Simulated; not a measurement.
# TlPr, a composed functional: a self-consistent calculation at fixed positions

Program: an electronic-structure code (development build), plane waves with its own PAW datasets. The cell is a known structure type with other elements put in, at an estimated volume. It was generated, and needn't be a real material.

## Input

Lengths are in Å, energies in eV and positions fractional. Keys for the starting density, mixing and convergence are left out.

```yaml
crystal:
  lattice:
    - [3.94213, 0.0, 0.0]
    - [0.0, 3.94213, 0.0]
    - [0.0, 0.0, 3.94213]
  atoms:
    - { symbol: Tl, position: [0.0, 0.0, 0.0] }
    - { symbol: Pr, position: [0.5, 0.5, 0.5] }
kpoints:
  mp_grid: { grid: [5, 5, 5], shift: [0.5, 0.5, 0.5] }
magnetization:
  spin_polarized: false
scf:
  occupations: { method: cold, width: 0.0113 }
  lower_state_search: "off"
hamiltonian:
  pseudopotentials: { kind: paw }
  xc:
    exchange: { pbe: { weight: 1.0, kappa: 1.1, mu: 0.2499 } }
    correlation: pbe
basis:
  ecutwfc: 420
```

## Result

- Free energy: -18476.8076 eV per cell, -9238.4038 eV per atom (its zero depends on the PAW datasets)
- Energy extrapolated to zero smearing: -18476.8071 eV per cell
- Valence electrons: 26
- k-points at the start of the run: 10
- Spin: not polarised

Electrons near each atom are the smooth valence density's integral over a sphere (radii in Å: Tl 1.40, Pr 1.40). The spheres may overlap, only waves up to 11 Å⁻¹ are summed, and the values aren't ionic charges.

| Atom | Electrons |
|---|---|
| Tl 1 | 11.37 |
| Pr 2 | 10.39 |

Long-wave Fourier components of the smooth valence density, as its integral over the cell times exp(-iG·r), in electrons:

| h k l | d, Å | Re | Im |
|---|---|---|---|
| 0 0 1 | 3.942 | 1.22 | 0.00 |
| 0 1 0 | 3.942 | 1.22 | 0.00 |
| 1 0 0 | 3.942 | 1.22 | 0.00 |
| 0 1 1 | 2.788 | 11.3 | 0.00 |
| 0 1 -1 | 2.788 | 11.3 | 0.00 |
| 1 0 1 | 2.788 | 11.3 | 0.00 |
| 1 0 -1 | 2.788 | 11.3 | 0.00 |
| 1 1 0 | 2.788 | 11.3 | 0.00 |
| 1 -1 0 | 2.788 | 11.3 | 0.00 |
| 1 1 1 | 2.276 | 1.16 | 0.00 |
| 1 1 -1 | 2.276 | 1.16 | 0.00 |
| 1 -1 1 | 2.276 | 1.16 | 0.00 |
| 1 -1 -1 | 2.276 | 1.16 | 0.00 |
| 0 0 2 | 1.971 | 6.03 | 0.00 |

A later search on this cell and these settings reached a state 4.3 meV per atom lower, so the state above isn't the ground state.
